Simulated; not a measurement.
# Dy2Ga4, PBE: a self-consistent calculation at fixed positions

Program: an electronic-structure code (development build), plane waves with its own PAW datasets. The cell is a known structure type with other elements put in, at an estimated volume. It was generated, and needn't be a real material.

## Input

Lengths are in Å, energies in eV and positions fractional. Keys for the starting density, mixing and convergence are left out.

```yaml
crystal:
  lattice:
    - [-2.11695187, 3.46726496, 4.06606042]
    - [4.23390374, 0.0, 0.0]
    - [2.11695187, 3.46726496, -4.06606042]
  atoms:
    - { symbol: Dy, position: [0.8116, 0.5616, 0.6884] }
    - { symbol: Dy, position: [0.1884, 0.4384, 0.3116] }
    - { symbol: Ga, position: [0.2117, 0.1608, 0.8901] }
    - { symbol: Ga, position: [0.6099, 0.1608, 0.2883] }
    - { symbol: Ga, position: [0.7883, 0.8392, 0.1099] }
    - { symbol: Ga, position: [0.3901, 0.8392, 0.7117] }
kpoints:
  mp_grid: { grid: [4, 5, 4], shift: [0.0, 0.0, 0.0] }
magnetization:
  spin_polarized: true
scf:
  occupations: { method: tetrahedron }
hamiltonian:
  pseudopotentials: { kind: paw }
  xc: pbe
basis:
  ecutwfc: 420
```

## Result

- Free energy: -36346.2378 eV per cell, -6057.7063 eV per atom (its zero depends on the PAW datasets)
- Valence electrons: 92
- k-points at the start of the run: 27
- Spin: collinear
- Total spin moment of the cell: about 9.8 μB

Electrons near each atom are the smooth valence density's integral over a sphere (radii in Å: Dy 1.40, Ga 1.40). The spheres may overlap, only waves up to 11 Å⁻¹ are summed, and the values aren't ionic charges. The spin moments are the program's own, from other spheres that don't overlap.

| Atom | Electrons | Spin moment, μB |
|---|---|---|
| Dy 1 | 17.88 | 4.72 |
| Dy 2 | 17.88 | 4.72 |
| Ga 3 | 12.19 | 0.00 |
| Ga 4 | 12.19 | 0.00 |
| Ga 5 | 12.19 | 0.00 |
| Ga 6 | 12.19 | 0.00 |

Long-wave Fourier components of the smooth valence density, as the integral over the cell of the density times exp(-iG·r), in electrons:

| h k l | d, Å | Re | Im |
|---|---|---|---|
| 0 0 1 | 5.277 | -0.57 | 0.00 |
| 1 0 0 | 5.277 | 0.57 | 0.00 |
| 1 0 -1 | 4.066 | 3.31 | 0.00 |
| 0 1 0 | 3.755 | -5.17 | 0.00 |
| 1 -1 -1 | 3.755 | -5.17 | 0.00 |
| 1 0 1 | 3.467 | 3.78 | 0.00 |
| 0 1 -1 | 2.701 | 25.9 | 0.00 |
| 1 1 0 | 2.701 | -25.9 | 0.00 |
| 1 -1 -2 | 2.701 | 25.9 | 0.00 |
| 2 -1 -1 | 2.701 | -25.9 | 0.00 |
| 0 0 2 | 2.638 | -28.1 | 0.00 |
| 2 0 0 | 2.638 | -28.1 | 0.00 |
| 0 1 2 | 2.547 | 34.4 | 0.00 |
| 1 1 1 | 2.547 | 34.4 | 0.00 |

This state isn't known to be the ground state. An open f shell has many self-consistent states, and a run often ends in a higher one.
